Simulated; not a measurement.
# V2Rb2Br6, r2SCAN with spin-orbit coupling: a self-consistent calculation at fixed positions

Program: an electronic-structure code (development build), plane waves with its own PAW datasets. The cell matches entry 1530069 of the Crystallography Open Database, at 0.976 times its volume per atom.

## Input

Lengths are in Å, energies in eV and positions fractional. Keys for the starting density, mixing and convergence are left out.

```yaml
crystal:
  lattice:
    - [7.347716, 0.0, 0.0]
    - [-3.673858, 6.363312, 0.0]
    - [0.0, 0.0, 6.228895]
  atoms:
    - { symbol: V, position: [0.0, 0.0, 0.0] }
    - { symbol: V, position: [0.0, 0.0, 0.5] }
    - { symbol: Rb, position: [0.3333, 0.6667, 0.75] }
    - { symbol: Rb, position: [0.6666, 0.3333, 0.25] }
    - { symbol: Br, position: [0.1666, 0.3332, 0.25] }
    - { symbol: Br, position: [0.8334, 0.1666, 0.75] }
    - { symbol: Br, position: [0.6668, 0.8334, 0.25] }
    - { symbol: Br, position: [0.8334, 0.6668, 0.75] }
    - { symbol: Br, position: [0.1666, 0.8334, 0.25] }
    - { symbol: Br, position: [0.3332, 0.1666, 0.75] }
kpoints:
  mp_grid: { grid: [3, 3, 3], shift: [0.0, 0.0, 0.5] }
magnetization:
  noncollinear: true
  spin_orbit: true
scf:
  occupations: { method: fermi_dirac, width: 0.0221 }
hamiltonian:
  pseudopotentials: { kind: paw_fr }
  xc: r2scan
basis:
  ecutwfc: 500
```

## Result

- Free energy: -29128.4716 eV per cell, -2912.8472 eV per atom (its zero depends on the PAW datasets)
- Energy extrapolated to zero smearing: -29128.4467 eV per cell
- Valence electrons: 86
- k-points at the start of the run: 8
- Spin: spinor wavefunctions, with every site's spin moment under 0.01 μB

Electrons near each atom are the smooth valence density's integral over a sphere (radii in Å: V 1.40, Rb 1.40, Br 1.40). The spheres may overlap, only waves up to 11 Å⁻¹ are summed, and the values aren't ionic charges.

| Atom | Electrons |
|---|---|
| V 1 | 11.91 |
| V 2 | 11.91 |
| Rb 3 | 7.44 |
| Rb 4 | 7.44 |
| Br 5 | 6.16 |
| Br 6 | 6.16 |
| Br 7 | 6.16 |
| Br 8 | 6.16 |
| Br 9 | 6.16 |
| Br 10 | 6.16 |

Long-wave Fourier components of the smooth valence density, as its integral over the cell times exp(-iG·r), in electrons:

| h k l | d, Å | Re | Im |
|---|---|---|---|
| 0 1 0 | 6.363 | 21.6 | 0.00 |
| 1 0 0 | 6.363 | 21.6 | 0.00 |
| 1 -1 0 | 6.363 | 21.6 | 0.00 |
| 0 1 1 | 4.451 | -2.21 | 0.00 |
| 0 1 -1 | 4.451 | 2.21 | 0.00 |
| 1 0 1 | 4.451 | 2.21 | 0.00 |
| 1 0 -1 | 4.451 | -2.21 | 0.00 |
| 1 -1 1 | 4.451 | -2.21 | 0.00 |
| 1 -1 -1 | 4.451 | 2.21 | 0.00 |
| 1 1 0 | 3.674 | 21.2 | 0.00 |
| 1 -2 0 | 3.674 | 21.2 | 0.00 |
| 2 -1 0 | 3.674 | 21.2 | 0.01 |
| 0 2 0 | 3.182 | 3.34 | 0.00 |
| 2 0 0 | 3.182 | 3.35 | 0.00 |

A later search on this cell and these settings reached a state 446 meV per atom lower, so the state above isn't the ground state.
